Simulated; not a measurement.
# Ba2O6NaOs, PBE0: a self-consistent calculation at fixed positions

Program: an electronic-structure code (development build), plane waves with its own PAW datasets. The cell is strained, with displaced atoms. It was generated, and needn't be a real material.

## Input

Lengths are in Å, energies in eV and positions fractional. Keys for the starting density, mixing and convergence are left out.

```yaml
crystal:
  lattice:
    - [0.005895, 4.096927, 3.911537]
    - [4.269657, -0.115019, 4.032451]
    - [4.268066, 4.216251, -0.113429]
  atoms:
    - { symbol: Ba, position: [0.25772, 0.268457, 0.220015] }
    - { symbol: Ba, position: [0.757589, 0.740676, 0.756616] }
    - { symbol: O, position: [0.753052, 0.240655, 0.198313] }
    - { symbol: O, position: [0.236703, 0.762815, 0.202648] }
    - { symbol: O, position: [0.244844, 0.770887, 0.755156] }
    - { symbol: O, position: [0.783632, 0.243728, 0.783448] }
    - { symbol: O, position: [0.186459, 0.272045, 0.770026] }
    - { symbol: O, position: [0.757687, 0.757015, 0.2726] }
    - { symbol: Na, position: [0.482848, 0.495251, 0.493757] }
    - { symbol: Os, position: [0.984338, 0.016925, 0.01917] }
kpoints:
  mp_grid: { grid: [2, 2, 2], shift: [0, 0, 0] }
magnetization:
  spin_polarized: false
scf:
  occupations: { method: fermi_dirac }
hamiltonian:
  pseudopotentials: { kind: paw }
  xc: pbe0
basis:
  ecutwfc: 420
```

## Result

The hybrid ran on the mesh above. Its free energy and density were then corrected to a 4×4×4 mesh, by adding the change that a PBE run showed between the two meshes.

- Free energy: -28182.2670 eV per cell, -2818.2267 eV per atom (its zero depends on the PAW datasets)
- Valence electrons: 81
- k-points at the start of the run: 8
- Spin: not polarised

Electrons near each atom are the smooth valence density's integral over a sphere (radii in Å: Ba 1.40, O 0.95, Na 1.40, Os 1.40). The spheres may overlap, only waves up to 11 Å⁻¹ are summed, and the values aren't ionic charges.

| Atom | Electrons |
|---|---|
| Ba 1 | 7.34 |
| Ba 2 | 7.35 |
| O 3 | 5.87 |
| O 4 | 5.73 |
| O 5 | 5.61 |
| O 6 | 5.75 |
| O 7 | 5.76 |
| O 8 | 5.67 |
| Na 9 | 8.68 |
| Os 10 | 16.19 |

Long-wave Fourier components of the smooth valence density, as the integral over the cell of the density times exp(-iG·r), in electrons:

| h k l | d, Å | Re | Im |
|---|---|---|---|
| 0 1 0 | 4.904 | 4.45 | -1.31 |
| 0 0 1 | 4.901 | 10.4 | -1.06 |
| 1 1 1 | 4.720 | 12.3 | -2.60 |
| 1 0 0 | 4.711 | 8.51 | 0.55 |
| 0 1 1 | 4.266 | 18.1 | -5.82 |
| 1 0 1 | 4.209 | 18.8 | 2.80 |
| 1 1 0 | 4.024 | 18.3 | -0.33 |
| 1 1 2 | 2.998 | 14.9 | -4.06 |
| 0 1 -1 | 2.995 | 13.3 | -2.11 |
| 1 -1 0 | 2.994 | 12.6 | 4.48 |
| 1 2 1 | 2.930 | 12.6 | -0.76 |
| 1 0 -1 | 2.924 | 13.2 | -0.88 |
| 2 1 1 | 2.829 | 13.3 | 2.14 |
| 1 0 2 | 2.572 | -4.27 | -1.54 |

This state isn't known to be the ground state.
